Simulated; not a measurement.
# NaLi5Sn4, a composed functional: a self-consistent calculation at fixed positions

Program: an electronic-structure code (development build), plane waves with its own PAW datasets. The cell is strained, with displaced atoms. It was generated, and needn't be a real material.

## Input

Lengths are in Å, energies in eV and positions fractional. Keys for the starting density, mixing and convergence are left out.

```yaml
crystal:
  lattice:
    - [4.803262, -0.004371, 0.00907]
    - [-2.405416, 4.123646, -0.010318]
    - [-2.382532, 1.361015, 10.822803]
  atoms:
    - { symbol: Na, position: [0.470218, 0.49481, 0.491409] }
    - { symbol: Li, position: [0.638913, 0.439437, 0.780501] }
    - { symbol: Li, position: [0.973461, 0.057474, 0.795076] }
    - { symbol: Sn, position: [0.761725, 0.261533, 0.283187] }
    - { symbol: Sn, position: [0.67513, 0.382603, 0.017298] }
    - { symbol: Li, position: [0.854981, 0.141786, 0.587332] }
    - { symbol: Sn, position: [0.253392, 0.786498, 0.655104] }
    - { symbol: Li, position: [0.009622, 0.94256, 0.178311] }
    - { symbol: Sn, position: [0.334065, 0.689247, 0.936699] }
    - { symbol: Li, position: [0.082555, 0.889256, 0.441519] }
kpoints:
  mp_grid: { grid: [3, 3, 1], shift: [0, 0, 0] }
magnetization:
  spin_polarized: false
scf:
  occupations: { method: fermi_dirac }
hamiltonian:
  pseudopotentials: { kind: paw }
  xc:
    exchange: pbe
    correlation: pbe
    exx: [{ coeff: 0.364, omega: 0.51 }, { coeff: 0.094 }]
basis:
  ecutwfc: 420
```

## Result

The hybrid ran on the mesh above. Its free energy and density were then corrected to a 5×5×2 mesh, by adding the change that a PBE run showed between the two meshes.

- Free energy: -26630.9548 eV per cell, -2663.0955 eV per atom (its zero depends on the PAW datasets)
- Valence electrons: 80
- k-points at the start of the run: 5
- Spin: not polarised

Electrons near each atom are the smooth valence density's integral over a sphere (radii in Å: Na 1.40, Li 1.40, Sn 1.40). The spheres may overlap, only waves up to 11 Å⁻¹ are summed, and the values aren't ionic charges.

| Atom | Electrons |
|---|---|
| Na 1 | 8.33 |
| Li 2 | 2.72 |
| Li 3 | 2.61 |
| Sn 4 | 12.17 |
| Sn 5 | 12.36 |
| Li 6 | 2.75 |
| Sn 7 | 12.37 |
| Li 8 | 2.52 |
| Sn 9 | 12.28 |
| Li 10 | 2.80 |

Long-wave Fourier components of the smooth valence density, as its integral over the cell times exp(-iG·r), in electrons:

| h k l | d, Å | Re | Im |
|---|---|---|---|
| 0 0 1 | 10.829 | 4.04 | 4.63 |
| 0 0 2 | 5.415 | 9.34 | 0.22 |
| 1 -1 -1 | 4.117 | -2.79 | -2.00 |
| 1 0 0 | 4.114 | -10.4 | 1.32 |
| 0 1 0 | 4.090 | -12.1 | 1.13 |
| 1 -1 0 | 4.028 | -16.9 | -4.49 |
| 1 0 -1 | 4.016 | -22.7 | 9.01 |
| 0 1 1 | 3.992 | -25.0 | -0.58 |
| 1 0 1 | 3.696 | 14.8 | 2.54 |
| 1 -1 -2 | 3.691 | 16.4 | -3.64 |
| 0 1 -1 | 3.679 | 11.9 | -1.81 |
| 0 0 3 | 3.610 | 15.0 | 12.1 |
| 1 -1 1 | 3.507 | -10.0 | -3.15 |
| 1 0 -2 | 3.493 | -11.0 | -1.87 |

This state isn't known to be the ground state.
